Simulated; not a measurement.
# Cl8Ag2Ge2, r2SCAN: a self-consistent calculation at fixed positions

Program: an electronic-structure code (development build), plane waves with its own PAW datasets. The cell is a known structure type with other elements put in, then strained and with its atoms displaced. It was generated, and needn't be a real material.

## Input

Lengths are in Å, energies in eV and positions fractional. Keys for the starting density, mixing and convergence are left out.

```yaml
crystal:
  lattice:
    - [-0.031251, 4.251298, -0.032229]
    - [3.101686, -2.192345, 5.637119]
    - [9.877421, 2.091582, -5.471943]
  atoms:
    - { symbol: Cl, position: [0.31769, 0.154507, 0.149107] }
    - { symbol: Cl, position: [0.807706, 0.360454, 0.352309] }
    - { symbol: Cl, position: [0.697394, 0.879084, 0.850122] }
    - { symbol: Cl, position: [0.163543, 0.617242, 0.645064] }
    - { symbol: Cl, position: [0.227618, 0.332016, 0.907707] }
    - { symbol: Cl, position: [0.309406, 0.183095, 0.585461] }
    - { symbol: Cl, position: [0.783673, 0.699102, 0.093937] }
    - { symbol: Cl, position: [0.679382, 0.830758, 0.414665] }
    - { symbol: Ag, position: [0.710936, 0.210312, 0.747167] }
    - { symbol: Ag, position: [0.244969, 0.730241, 0.245514] }
    - { symbol: Ge, position: [0.987472, 0.995408, 0.992731] }
    - { symbol: Ge, position: [0.512151, 0.515082, 0.508339] }
kpoints:
  mp_grid: { grid: [5, 3, 2], shift: [0.5, 0.0, 0.0] }
magnetization:
  spin_polarized: false
scf:
  occupations: { method: fermi_dirac, width: 0.0129 }
  lower_state_search: "off"
hamiltonian:
  pseudopotentials: { kind: paw }
  xc: r2scan
basis:
  ecutwfc: 500
```

## Result

- Free energy: -32488.1317 eV per cell, -2707.3443 eV per atom (its zero depends on the PAW datasets)
- Energy extrapolated to zero smearing: -32488.1286 eV per cell
- Valence electrons: 122
- k-points at the start of the run: 16
- Spin: not polarised

Electrons near each atom are the smooth valence density's integral over a sphere (radii in Å: Cl 1.28, Ag 1.40, Ge 1.40). The spheres may overlap, only waves up to 11 Å⁻¹ are summed, and the values aren't ionic charges.

| Atom | Electrons |
|---|---|
| Cl 1 | 6.15 |
| Cl 2 | 6.17 |
| Cl 3 | 6.27 |
| Cl 4 | 6.23 |
| Cl 5 | 6.20 |
| Cl 6 | 6.23 |
| Cl 7 | 6.25 |
| Cl 8 | 6.20 |
| Ag 9 | 17.84 |
| Ag 10 | 17.79 |
| Ge 11 | 12.94 |
| Ge 12 | 12.91 |

Long-wave Fourier components of the smooth valence density, as its integral over the cell times exp(-iG·r), in electrons:

| h k l | d, Å | Re | Im |
|---|---|---|---|
| 0 0 1 | 11.298 | -0.36 | 1.17 |
| 0 1 0 | 6.411 | 2.12 | 0.60 |
| 0 0 2 | 5.649 | -5.71 | -1.82 |
| 0 1 -1 | 5.581 | -5.21 | -5.36 |
| 0 1 1 | 5.571 | 54.6 | 5.79 |
| 0 1 -2 | 4.243 | -2.06 | -1.42 |
| 0 1 2 | 4.234 | -0.78 | 4.32 |
| 1 -1 0 | 3.999 | 1.43 | 3.12 |
| 1 -1 1 | 3.992 | 2.22 | 1.33 |
| 1 0 0 | 3.953 | -4.56 | 1.51 |
| 1 0 1 | 3.944 | 1.65 | -4.06 |
| 0 0 3 | 3.766 | -1.92 | 3.29 |
| 1 -1 -1 | 3.581 | 15.0 | -0.10 |
| 1 -1 2 | 3.566 | 40.2 | -0.26 |

This state isn't known to be the ground state.
